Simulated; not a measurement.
# O8Ti2Al4, a composed functional: a self-consistent calculation at fixed positions

Program: an electronic-structure code (development build), plane waves with its own PAW datasets. The cell is a known structure type with other elements put in, at an estimated volume. It was generated, and needn't be a real material.

## Input

Lengths are in Å, energies in eV and positions fractional. Keys for the starting density, mixing and convergence are left out.

```yaml
crystal:
  lattice:
    - [0.0, 4.1127488, 4.1127488]
    - [4.1127488, 0.0, 4.1127488]
    - [4.1127488, 4.1127488, 0.0]
  atoms:
    - { symbol: O, position: [0.375, 0.375, 0.375] }
    - { symbol: O, position: [0.375, 0.875, 0.875] }
    - { symbol: O, position: [0.375, 0.375, 0.875] }
    - { symbol: O, position: [0.875, 0.375, 0.875] }
    - { symbol: O, position: [0.875, 0.375, 0.375] }
    - { symbol: O, position: [0.875, 0.875, 0.875] }
    - { symbol: O, position: [0.375, 0.875, 0.375] }
    - { symbol: O, position: [0.875, 0.875, 0.375] }
    - { symbol: Ti, position: [0.0, 0.0, 0.0] }
    - { symbol: Ti, position: [0.25, 0.25, 0.25] }
    - { symbol: Al, position: [0.625, 0.625, 0.625] }
    - { symbol: Al, position: [0.125, 0.625, 0.625] }
    - { symbol: Al, position: [0.625, 0.625, 0.125] }
    - { symbol: Al, position: [0.625, 0.125, 0.625] }
kpoints:
  mp_grid: { grid: [4, 4, 4], shift: [0.0, 0.0, 0.0] }
magnetization:
  spin_polarized: false
scf:
  occupations: { method: gaussian, width: 0.0426 }
  lower_state_search: "off"
hamiltonian:
  pseudopotentials: { kind: paw }
  xc: { exchange: r2scan, correlation: pbesol }
basis:
  ecutwfc: 500
```

## Result

- Free energy: -11756.1912 eV per cell, -839.7279 eV per atom (its zero depends on the PAW datasets)
- Energy extrapolated to zero smearing: -11756.1846 eV per cell
- Valence electrons: 84
- k-points at the start of the run: 8
- Spin: not polarised

Electrons near each atom are the smooth valence density's integral over a sphere (radii in Å: O 0.95, Ti 1.40, Al 1.40). The spheres may overlap, only waves up to 11 Å⁻¹ are summed, and the values aren't ionic charges.

| Atom | Electrons |
|---|---|
| O 1 | 5.89 |
| O 2 | 5.89 |
| O 3 | 5.89 |
| O 4 | 5.89 |
| O 5 | 5.89 |
| O 6 | 5.89 |
| O 7 | 5.89 |
| O 8 | 5.89 |
| Ti 9 | 13.12 |
| Ti 10 | 13.12 |
| Al 11 | 2.74 |
| Al 12 | 2.74 |
| Al 13 | 2.74 |
| Al 14 | 2.74 |

Long-wave Fourier components of the smooth valence density, as its integral over the cell times exp(-iG·r), in electrons:

| h k l | d, Å | Re | Im |
|---|---|---|---|
| 0 0 1 | 4.749 | 7.49 | -7.49 |
| 0 1 0 | 4.749 | 7.49 | -7.49 |
| 1 0 0 | 4.749 | 7.49 | -7.49 |
| 1 1 1 | 4.749 | 7.49 | 7.49 |
| 0 1 -1 | 2.908 | 14.4 | 0.00 |
| 1 0 -1 | 2.908 | 14.4 | 0.00 |
| 1 1 2 | 2.908 | 14.4 | 0.00 |
| 1 2 1 | 2.908 | 14.4 | 0.00 |
| 1 -1 0 | 2.908 | 14.4 | 0.00 |
| 2 1 1 | 2.908 | 14.4 | 0.00 |
| 0 1 2 | 2.480 | 6.47 | 6.47 |
| 0 2 1 | 2.480 | 6.47 | 6.47 |
| 1 0 2 | 2.480 | 6.47 | 6.47 |
| 1 1 -1 | 2.480 | 6.47 | -6.47 |

This state isn't known to be the ground state.
